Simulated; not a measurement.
# ZrP, PBE: a self-consistent calculation at fixed positions

Program: an electronic-structure code (development build), plane waves with its own PAW datasets. The system is an isolated atom, molecule or cluster in a periodic box.

## Input

Lengths are in Å, energies in eV and positions fractional. Keys for the starting density, mixing and convergence are left out.

```yaml
crystal:
  lattice:
    - [7.675193, 0.0, 0.0]
    - [0.0, 11.850861, 0.0]
    - [0.0, 0.0, 9.445513]
  atoms:
    - { symbol: Zr, position: [0.867886, 0.515426, 0.874958] }
    - { symbol: P, position: [0.896766, 0.2707, 0.89194] }
kpoints:
  mp_grid: { grid: [1, 1, 1], shift: [0.0, 0.0, 0.0] }
magnetization:
  spin_polarized: false
scf:
  occupations: { method: fermi_dirac }
  lower_state_search: "off"
hamiltonian:
  pseudopotentials: { kind: paw }
  xc: pbe
basis:
  ecutwfc: 420
```

## Result

- Free energy: -4931.8081 eV per cell, -2465.9041 eV per atom (its zero depends on the PAW datasets)
- Energy extrapolated to zero smearing: -4931.6203 eV per cell
- Valence electrons: 17
- k-points at the start of the run: 1
- Spin: not polarised

Electrons near each atom are the smooth valence density's integral over a sphere (radii in Å: Zr 1.40, P 1.39). The spheres may overlap, only waves up to 11 Å⁻¹ are summed, and the values aren't ionic charges.

| Atom | Electrons |
|---|---|
| Zr 1 | 9.70 |
| P 2 | 3.87 |

Long-wave Fourier components of the smooth valence density, as its integral over the cell times exp(-iG·r), in electrons:

| h k l | d, Å | Re | Im |
|---|---|---|---|
| 0 1 0 | 11.851 | -11.7 | -3.93 |
| 0 0 1 | 9.445 | 11.2 | 10.5 |
| 1 0 0 | 7.675 | 10.4 | 10.2 |
| 0 1 1 | 7.386 | -5.53 | -10.3 |
| 0 1 -1 | 7.386 | -9.72 | 4.77 |
| 1 1 0 | 6.442 | -5.15 | -10.1 |
| 1 -1 0 | 6.442 | -8.83 | -4.79 |
| 1 0 1 | 5.957 | 0.54 | 13.3 |
| 1 0 -1 | 5.957 | 13.4 | 0.30 |
| 0 2 0 | 5.925 | 5.41 | -0.47 |
| 1 1 1 | 5.322 | 2.98 | -10.4 |
| 1 1 -1 | 5.322 | -9.63 | -3.21 |
| 1 -1 1 | 5.322 | -2.47 | -8.57 |
| 1 -1 -1 | 5.322 | -9.35 | 2.45 |

This state isn't known to be the ground state.
